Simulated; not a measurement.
# F6KRb2Bi, a composed functional: a self-consistent calculation at fixed positions

Program: an electronic-structure code (development build), plane waves with its own PAW datasets. The cell is strained, with displaced atoms. It was generated, and needn't be a real material.

## Input

Lengths are in Å, energies in eV and positions fractional. Keys for the starting density, mixing and convergence are left out.

```yaml
crystal:
  lattice:
    - [0.069214, 4.640673, 4.621259]
    - [4.60639, 0.052959, 4.637515]
    - [4.621271, 4.67181, 0.038078]
  atoms:
    - { symbol: F, position: [0.772292, 0.227097, 0.271704] }
    - { symbol: F, position: [0.262479, 0.710014, 0.209909] }
    - { symbol: F, position: [0.21216, 0.741968, 0.753767] }
    - { symbol: F, position: [0.748019, 0.177522, 0.799909] }
    - { symbol: F, position: [0.231142, 0.273862, 0.727783] }
    - { symbol: F, position: [0.755811, 0.756042, 0.246018] }
    - { symbol: K, position: [0.505117, 0.525969, 0.491651] }
    - { symbol: Rb, position: [0.232558, 0.290236, 0.230039] }
    - { symbol: Rb, position: [0.761594, 0.785834, 0.699033] }
    - { symbol: Bi, position: [0.961229, 0.024787, 0.997041] }
kpoints:
  mp_grid: { grid: [2, 2, 2], shift: [0, 0, 0] }
magnetization:
  spin_polarized: false
scf:
  occupations: { method: fermi_dirac }
hamiltonian:
  pseudopotentials: { kind: paw }
  xc:
    exchange: hjs_pbesol
    correlation: pbesol
    exx: { coeff: 0.315, omega: 0.27 }
basis:
  ecutwfc: 420
```

## Result

The hybrid ran on the mesh above. Its free energy and density were then corrected to a 4×4×4 mesh, by adding the change that a PBEsol run showed between the two meshes.

- Free energy: -25124.5075 eV per cell, -2512.4508 eV per atom (its zero depends on the PAW datasets)
- Valence electrons: 84
- k-points at the start of the run: 8
- Spin: not polarised

Electrons near each atom are the smooth valence density's integral over a sphere (radii in Å: F 0.96, K 1.40, Rb 1.40, Bi 1.40). The spheres may overlap, only waves up to 11 Å⁻¹ are summed, and the values aren't ionic charges.

| Atom | Electrons |
|---|---|
| F 1 | 6.74 |
| F 2 | 6.72 |
| F 3 | 6.73 |
| F 4 | 6.82 |
| F 5 | 6.71 |
| F 6 | 6.76 |
| K 7 | 8.08 |
| Rb 8 | 7.44 |
| Rb 9 | 7.44 |
| Bi 10 | 12.78 |

Long-wave Fourier components of the smooth valence density, as its integral over the cell times exp(-iG·r), in electrons:

| h k l | d, Å | Re | Im |
|---|---|---|---|
| 1 1 1 | 5.381 | 4.75 | 2.43 |
| 0 0 1 | 5.322 | 5.25 | -0.61 |
| 0 1 0 | 5.299 | 5.18 | 0.14 |
| 1 0 0 | 5.274 | 8.12 | 2.94 |
| 1 0 1 | 4.629 | 18.1 | 1.90 |
| 1 1 0 | 4.610 | 17.3 | 8.94 |
| 0 1 1 | 4.578 | 17.2 | 1.71 |
| 1 1 2 | 3.285 | 12.9 | 1.28 |
| 2 1 1 | 3.274 | 10.7 | -0.47 |
| 1 2 1 | 3.268 | 9.02 | 1.60 |
| 0 1 -1 | 3.259 | 12.0 | -6.68 |
| 1 0 -1 | 3.230 | 10.4 | -1.49 |
| 1 -1 0 | 3.226 | 11.4 | 12.7 |
| 2 1 2 | 2.808 | -4.27 | 2.46 |

This state isn't known to be the ground state.
